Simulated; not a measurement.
# SnPd2Tb, r2SCAN: a self-consistent calculation at fixed positions

Program: an electronic-structure code (development build), plane waves with its own PAW datasets. The cell matches entry 1523488 of the Crystallography Open Database, at 0.969 times its volume per atom.

## Input

Lengths are in Å, energies in eV and positions fractional. Keys for the starting density, mixing and convergence are left out.

```yaml
crystal:
  lattice:
    - [0.0, 3.33269572, 3.33269572]
    - [3.33269572, 0.0, 3.33269572]
    - [3.33269572, 3.33269572, 0.0]
  atoms:
    - { symbol: Sn, position: [0.0, 0.0, 0.0] }
    - { symbol: Pd, position: [0.25, 0.25, 0.25], spin: 1.0 }
    - { symbol: Pd, position: [0.75, 0.75, 0.75], spin: 1.0 }
    - { symbol: Tb, position: [0.5, 0.5, 0.5], spin: -6.0 }
  symmetry: { detect: false, time_reversal: true }
kpoints:
  mp_grid: { grid: [5, 5, 5], shift: [0.0, 0.0, 0.0] }
magnetization:
  spin_polarized: true
scf:
  occupations: { method: methfessel_paxton, width: 0.1328 }
  lower_state_search: "off"
hamiltonian:
  pseudopotentials: { kind: paw }
  xc: r2scan
basis:
  ecutwfc: 500
```

## Result

- Free energy: -29970.4068 eV per cell, -7492.6017 eV per atom (its zero depends on the PAW datasets)
- Energy extrapolated to zero smearing: -29970.4065 eV per cell
- Valence electrons: 69
- k-points at the start of the run: 63
- Spin: collinear
- Total spin moment of the cell: about -6.2 μB

Electrons near each atom are the smooth valence density's integral over a sphere (radii in Å: Sn 1.40, Pd 1.40, Tb 1.40). The spheres may overlap, only waves up to 11 Å⁻¹ are summed, and the values aren't ionic charges. The spin moments are the program's own, from other spheres that don't overlap.

| Atom | Electrons | Spin moment, μB |
|---|---|---|
| Sn 1 | 12.36 | 0.00 |
| Pd 2 | 17.42 | -0.04 |
| Pd 3 | 17.42 | -0.04 |
| Tb 4 | 16.85 | -6.04 |

Long-wave Fourier components of the smooth valence density, as its integral over the cell times exp(-iG·r), in electrons:

| h k l | d, Å | Re | Im |
|---|---|---|---|
| 0 0 1 | 3.848 | -3.75 | 0.00 |
| 0 1 0 | 3.848 | -3.76 | 0.00 |
| 1 0 0 | 3.848 | -3.75 | 0.00 |
| 1 1 1 | 3.848 | -3.75 | 0.00 |
| 0 1 1 | 3.333 | -3.98 | 0.00 |
| 1 0 1 | 3.333 | -3.98 | 0.00 |
| 1 1 0 | 3.333 | -3.98 | 0.00 |
| 1 2 1 | 2.357 | 34.0 | 0.00 |
| 2 1 1 | 2.357 | 34.0 | 0.00 |
| 0 1 -1 | 2.357 | 34.0 | 0.00 |
| 1 0 -1 | 2.357 | 34.0 | 0.00 |
| 1 1 2 | 2.357 | 34.0 | 0.00 |
| 1 -1 0 | 2.357 | 34.0 | 0.00 |
| 1 1 -1 | 2.010 | -2.39 | 0.00 |

This state isn't known to be the ground state. An open f shell has many self-consistent states, and a run often ends in a higher one.
